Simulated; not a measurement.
# Yb4Cd4Au4, PBE: a self-consistent calculation at fixed positions

Program: an electronic-structure code (development build), plane waves with its own PAW datasets. The cell matches entry 1510081 of the Crystallography Open Database, at 1.046 times its volume per atom.

## Input

Lengths are in Å, energies in eV and positions fractional. Keys for the starting density, mixing and convergence are left out.

```yaml
crystal:
  lattice:
    - [7.427417, 0.0, 0.0]
    - [0.0, 4.395093, 0.0]
    - [0.0, 0.0, 8.890892]
  atoms:
    - { symbol: Yb, position: [0.04325, 0.25, 0.6799] }
    - { symbol: Yb, position: [0.45675, 0.75, 0.1799] }
    - { symbol: Yb, position: [0.54325, 0.25, 0.8201] }
    - { symbol: Yb, position: [0.95675, 0.75, 0.3201] }
    - { symbol: Cd, position: [0.1398, 0.25, 0.05949] }
    - { symbol: Cd, position: [0.3602, 0.75, 0.55949] }
    - { symbol: Cd, position: [0.6398, 0.25, 0.44051] }
    - { symbol: Cd, position: [0.8602, 0.75, 0.94051] }
    - { symbol: Au, position: [0.24977, 0.25, 0.36901] }
    - { symbol: Au, position: [0.25023, 0.75, 0.86901] }
    - { symbol: Au, position: [0.74977, 0.25, 0.13099] }
    - { symbol: Au, position: [0.75023, 0.75, 0.63099] }
kpoints:
  mp_grid: { grid: [3, 4, 2], shift: [0.5, 0.0, 0.0] }
magnetization:
  spin_polarized: false
scf:
  occupations: { method: fermi_dirac }
  lower_state_search: "off"
hamiltonian:
  pseudopotentials: { kind: paw }
  xc: pbe
basis:
  ecutwfc: 420
```

## Result

- Free energy: -140803.0635 eV per cell, -11733.5886 eV per atom (its zero depends on the PAW datasets)
- Energy extrapolated to zero smearing: -140802.8029 eV per cell
- Valence electrons: 252
- k-points at the start of the run: 12
- Spin: not polarised

Electrons near each atom are the smooth valence density's integral over a sphere (radii in Å: Yb 1.40, Cd 1.40, Au 1.40). The spheres may overlap, only waves up to 11 Å⁻¹ are summed, and the values aren't ionic charges.

| Atom | Electrons |
|---|---|
| Yb 1 | 21.96 |
| Yb 2 | 21.96 |
| Yb 3 | 21.96 |
| Yb 4 | 21.96 |
| Cd 5 | 18.77 |
| Cd 6 | 18.77 |
| Cd 7 | 18.77 |
| Cd 8 | 18.77 |
| Au 9 | 17.87 |
| Au 10 | 17.87 |
| Au 11 | 17.87 |
| Au 12 | 17.87 |

Long-wave Fourier components of the smooth valence density, as its integral over the cell times exp(-iG·r), in electrons:

| h k l | d, Å | Re | Im |
|---|---|---|---|
| 1 0 1 | 5.700 | 7.29 | 0.00 |
| 1 0 -1 | 5.700 | 7.29 | 0.00 |
| 0 0 2 | 4.445 | -6.39 | 0.00 |
| 0 1 1 | 3.940 | 3.24 | 0.00 |
| 0 1 -1 | 3.940 | -3.24 | 0.00 |
| 1 0 2 | 3.814 | 8.13 | 0.00 |
| 1 0 -2 | 3.814 | -8.13 | 0.00 |
| 2 0 0 | 3.714 | -3.66 | 0.00 |
| 1 1 1 | 3.481 | 1.69 | 0.00 |
| 1 1 -1 | 3.481 | 1.69 | 0.00 |
| 1 -1 1 | 3.481 | -1.69 | 0.00 |
| 1 -1 -1 | 3.481 | -1.69 | 0.00 |
| 2 0 1 | 3.427 | 11.8 | 0.00 |
| 2 0 -1 | 3.427 | -11.8 | 0.00 |

This state isn't known to be the ground state.
